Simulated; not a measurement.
# Te6Er2Hf2Ag2, r2SCAN: a self-consistent calculation at fixed positions

Program: an electronic-structure code (development build), plane waves with its own PAW datasets. The cell is a known structure type with other elements put in, then strained and with its atoms displaced. It was generated, and needn't be a real material.

## Input

Lengths are in Å, energies in eV and positions fractional. Keys for the starting density, mixing and convergence are left out.

```yaml
crystal:
  lattice:
    - [8.322468, -0.061447, 0.022426]
    - [-0.028798, 3.889038, 0.040537]
    - [-3.656761, 0.124428, 9.347612]
  atoms:
    - { symbol: Te, position: [0.076433, 0.727945, 0.877616] }
    - { symbol: Te, position: [0.873235, 0.212583, 0.159157] }
    - { symbol: Er, position: [0.732277, 0.274198, 0.712403] }
    - { symbol: Er, position: [0.276283, 0.754083, 0.280123] }
    - { symbol: Te, position: [0.473514, 0.251474, 0.126111] }
    - { symbol: Te, position: [0.541552, 0.734508, 0.876599] }
    - { symbol: Hf, position: [0.675847, 0.706044, 0.155125] }
    - { symbol: Hf, position: [0.320029, 0.296609, 0.840629] }
    - { symbol: Te, position: [0.723713, 0.794209, 0.43874] }
    - { symbol: Te, position: [0.223268, 0.267543, 0.531714] }
    - { symbol: Ag, position: [0.043835, 0.716201, 0.58315] }
    - { symbol: Ag, position: [0.912539, 0.260451, 0.396647] }
kpoints:
  mp_grid: { grid: [3, 5, 2], shift: [0.5, 0.0, 0.5] }
magnetization:
  spin_polarized: false
scf:
  occupations: { method: fermi_dirac, width: 0.0396 }
  lower_state_search: standard
hamiltonian:
  pseudopotentials: { kind: paw }
  xc: r2scan
basis:
  ecutwfc: 500
```

## Result

- Free energy: -112837.3627 eV per cell, -9403.1136 eV per atom (its zero depends on the PAW datasets)
- Energy extrapolated to zero smearing: -112837.2290 eV per cell
- Valence electrons: 230
- k-points at the start of the run: 15
- Spin: not polarised

Electrons near each atom are the smooth valence density's integral over a sphere (radii in Å: Te 1.40, Er 1.40, Hf 1.40, Ag 1.40). The spheres may overlap, only waves up to 11 Å⁻¹ are summed, and the values aren't ionic charges.

| Atom | Electrons |
|---|---|
| Te 1 | 14.24 |
| Te 2 | 14.69 |
| Er 3 | 19.92 |
| Er 4 | 19.91 |
| Te 5 | 14.69 |
| Te 6 | 14.61 |
| Hf 7 | 24.78 |
| Hf 8 | 24.26 |
| Te 9 | 14.45 |
| Te 10 | 14.45 |
| Ag 11 | 18.47 |
| Ag 12 | 18.83 |

Long-wave Fourier components of the smooth valence density, as its integral over the cell times exp(-iG·r), in electrons:

| h k l | d, Å | Re | Im |
|---|---|---|---|
| 0 0 1 | 9.356 | -0.12 | -6.80 |
| 1 0 0 | 7.759 | 0.13 | 9.37 |
| 1 0 -1 | 7.439 | -64.8 | -4.21 |
| 1 0 1 | 5.130 | -18.8 | 1.52 |
| 1 0 -2 | 4.857 | -13.7 | -6.31 |
| 0 0 2 | 4.678 | -21.6 | 4.48 |
| 2 0 -1 | 4.154 | 0.60 | -6.71 |
| 0 1 0 | 3.888 | -15.8 | -0.12 |
| 2 0 0 | 3.879 | -32.2 | -0.86 |
| 2 0 -2 | 3.719 | 50.6 | -13.0 |
| 0 1 1 | 3.617 | 16.9 | -5.82 |
| 0 1 -1 | 3.564 | -25.4 | 12.6 |
| 1 0 2 | 3.487 | 48.3 | -2.74 |
| 1 -1 0 | 3.485 | 5.69 | 5.22 |

This state isn't known to be the ground state.
